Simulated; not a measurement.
# SbSe4Na3, PBEsol: a self-consistent calculation at fixed positions

Program: an electronic-structure code (development build), plane waves with its own PAW datasets. The cell is strained, with displaced atoms. It was generated, and needn't be a real material. It carries a charge of +1 e.

## Input

Lengths are in Å, energies in eV and positions fractional. Keys for the starting density, mixing and convergence are left out.

```yaml
crystal:
  lattice:
    - [-3.703957, 3.680709, 3.683666]
    - [3.667861, -3.670067, 3.636928]
    - [3.709885, 3.675995, -3.673024]
  atoms:
    - { symbol: Sb, position: [0.980037, 0.000296, 0.997578], spin: 0.125 }
    - { symbol: Se, position: [0.363593, 0.375343, 0.359154], spin: 0.125 }
    - { symbol: Se, position: [0.615814, 0.992576, 0.007234], spin: 0.125 }
    - { symbol: Se, position: [0.001358, 0.999898, 0.611089], spin: 0.125 }
    - { symbol: Se, position: [0.017971, 0.639724, 0.01299], spin: 0.125 }
    - { symbol: Na, position: [0.993798, 0.514624, 0.486491], spin: 0.125 }
    - { symbol: Na, position: [0.520712, 0.026888, 0.522167], spin: 0.125 }
    - { symbol: Na, position: [0.48083, 0.489239, 0.988059], spin: 0.125 }
kpoints:
  mp_grid: { grid: [4, 4, 4], shift: [0.5, 0.0, 0.5] }
magnetization:
  spin_polarized: true
scf:
  occupations: { method: fermi_dirac, width: 0.0206 }
hamiltonian:
  pseudopotentials: { kind: paw }
  xc: pbesol
basis:
  ecutwfc: 420
total_charge: 1.0
```

## Result

- Free energy: -32543.2927 eV per cell, -4067.9116 eV per atom (its zero depends on the PAW datasets)
- Energy extrapolated to zero smearing: -32543.2881 eV per cell
- Valence electrons: 105
- k-points at the start of the run: 32
- Spin: collinear, with every site's spin moment under 0.01 μB

Electrons near each atom are the smooth valence density's integral over a sphere (radii in Å: Sb 1.40, Se 1.40, Na 1.40). The spheres may overlap, only waves up to 11 Å⁻¹ are summed, and the values aren't ionic charges.

| Atom | Electrons |
|---|---|
| Sb 1 | 13.37 |
| Se 2 | 14.99 |
| Se 3 | 15.02 |
| Se 4 | 14.89 |
| Se 5 | 14.95 |
| Na 6 | 8.19 |
| Na 7 | 8.18 |
| Na 8 | 8.19 |

Long-wave Fourier components of the smooth valence density, as the integral over the cell of the density times exp(-iG·r), in electrons:

| h k l | d, Å | Re | Im |
|---|---|---|---|
| 1 0 -1 | 5.222 | 10.4 | 0.49 |
| 0 0 1 | 5.213 | 12.6 | -2.40 |
| 1 -1 0 | 5.205 | 12.0 | 1.61 |
| 1 0 0 | 5.197 | 12.5 | -1.07 |
| 0 1 -1 | 5.181 | 11.4 | -0.45 |
| 0 1 0 | 5.171 | 13.2 | 0.39 |
| 1 -1 -1 | 3.689 | -3.59 | 2.65 |
| 1 -1 1 | 3.678 | -2.82 | 2.29 |
| 1 1 -1 | 3.660 | -4.24 | 0.49 |
| 1 0 -2 | 3.017 | -0.43 | 25.7 |
| 2 -1 -1 | 3.016 | -2.55 | -23.0 |
| 2 -1 0 | 3.009 | -1.55 | -27.2 |
| 2 0 -1 | 3.007 | -1.47 | -23.3 |
| 0 1 -2 | 3.006 | 0.79 | 31.3 |

This state isn't known to be the ground state.
